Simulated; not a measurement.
# Rb2NaCrF6, r2SCAN +U: a self-consistent calculation at fixed positions

Program: an electronic-structure code (development build), plane waves with its own PAW datasets. The cell is disordered. It was generated, and needn't be a real material.

## Input

Lengths are in Å, energies in eV and positions fractional. Keys for the starting density, mixing and convergence are left out.

```yaml
crystal:
  lattice:
    - [4.996036, 0.16508, -0.462027]
    - [0.337874, 6.349203, 0.666204]
    - [0.30181, -0.777995, 4.726085]
  atoms:
    - { symbol: Rb, position: [0.673205, 0.523601, 0.078552] }
    - { symbol: Rb, position: [0.677804, 0.032332, 0.275826] }
    - { symbol: Na, position: [0.285803, 0.206135, 0.756613] }
    - { symbol: Cr, position: [0.185658, 0.837938, 0.987135] }
    - { symbol: F, position: [0.165748, 0.515435, 0.962155] }
    - { symbol: F, position: [0.07529, 0.252432, 0.166931] }
    - { symbol: F, position: [0.083826, 0.925961, 0.583599] }
    - { symbol: F, position: [0.831134, 0.821804, 0.700789] }
    - { symbol: F, position: [0.349436, 0.520218, 0.548059] }
    - { symbol: F, position: [0.464628, 0.732548, 0.678312] }
  symmetry: { detect: false, time_reversal: true }
kpoints:
  mp_grid: { grid: [4, 3, 4], shift: [0.5, 0.5, 0.5] }
magnetization:
  spin_polarized: true
scf:
  occupations: { method: fermi_dirac }
  lower_state_search: "off"
hamiltonian:
  pseudopotentials: { kind: paw }
  xc: r2scan
  hubbard:
    projectors: all-electron-ortho-atomic
    sites: [{ species: Cr, l: d, u: 3.38, j: 0.63 }]
basis:
  ecutwfc: 500
```

## Result

- Free energy: -16280.7323 eV per cell, -1628.0732 eV per atom (its zero depends on the PAW datasets)
- Energy extrapolated to zero smearing: -16280.6942 eV per cell
- Valence electrons: 83
- k-points at the start of the run: 24
- Spin: collinear
- Total spin moment of the cell: about 3.0 μB

Electrons near each atom are the smooth valence density's integral over a sphere (radii in Å: Rb 1.40, Na 1.40, Cr 1.40, F 0.96). The spheres may overlap, only waves up to 11 Å⁻¹ are summed, and the values aren't ionic charges. The spin moments are the program's own, from other spheres that don't overlap.

| Atom | Electrons | Spin moment, μB |
|---|---|---|
| Rb 1 | 7.55 | 0.01 |
| Rb 2 | 7.53 | 0.03 |
| Na 3 | 8.42 | 0.00 |
| Cr 4 | 13.10 | 3.44 |
| F 5 | 6.77 | -0.04 |
| F 6 | 6.70 | -0.03 |
| F 7 | 6.78 | -0.23 |
| F 8 | 6.73 | -0.36 |
| F 9 | 6.67 | -0.39 |
| F 10 | 6.72 | -0.41 |

Eigenvalues of the Hubbard occupation matrices (spin up; spin down):

- Cr 4 3d: 0.63 0.94 0.97 0.99 0.99; 0.03 0.03 0.04 0.05 0.07

Long-wave Fourier components of the smooth valence density, as the integral over the cell of the density times exp(-iG·r), in electrons:

| h k l | d, Å | Re | Im |
|---|---|---|---|
| 0 1 0 | 6.366 | 3.20 | 12.9 |
| 1 0 0 | 5.003 | 4.99 | -19.9 |
| 0 0 1 | 4.790 | 9.55 | 12.2 |
| 1 1 0 | 4.083 | 7.14 | 1.51 |
| 0 1 -1 | 3.928 | 6.89 | -1.37 |
| 1 -1 0 | 3.800 | 10.9 | 4.25 |
| 0 1 1 | 3.734 | -17.4 | 1.07 |
| 1 0 -1 | 3.512 | -3.80 | -3.96 |
| 1 0 1 | 3.410 | 20.1 | -9.43 |
| 1 1 -1 | 3.200 | 2.34 | -4.68 |
| 0 2 0 | 3.183 | -1.78 | 7.52 |
| 1 1 1 | 3.022 | -4.76 | -7.28 |
| 1 -1 1 | 2.990 | -6.00 | 3.60 |
| 1 -1 -1 | 2.963 | -16.0 | -17.9 |

This state isn't known to be the ground state.
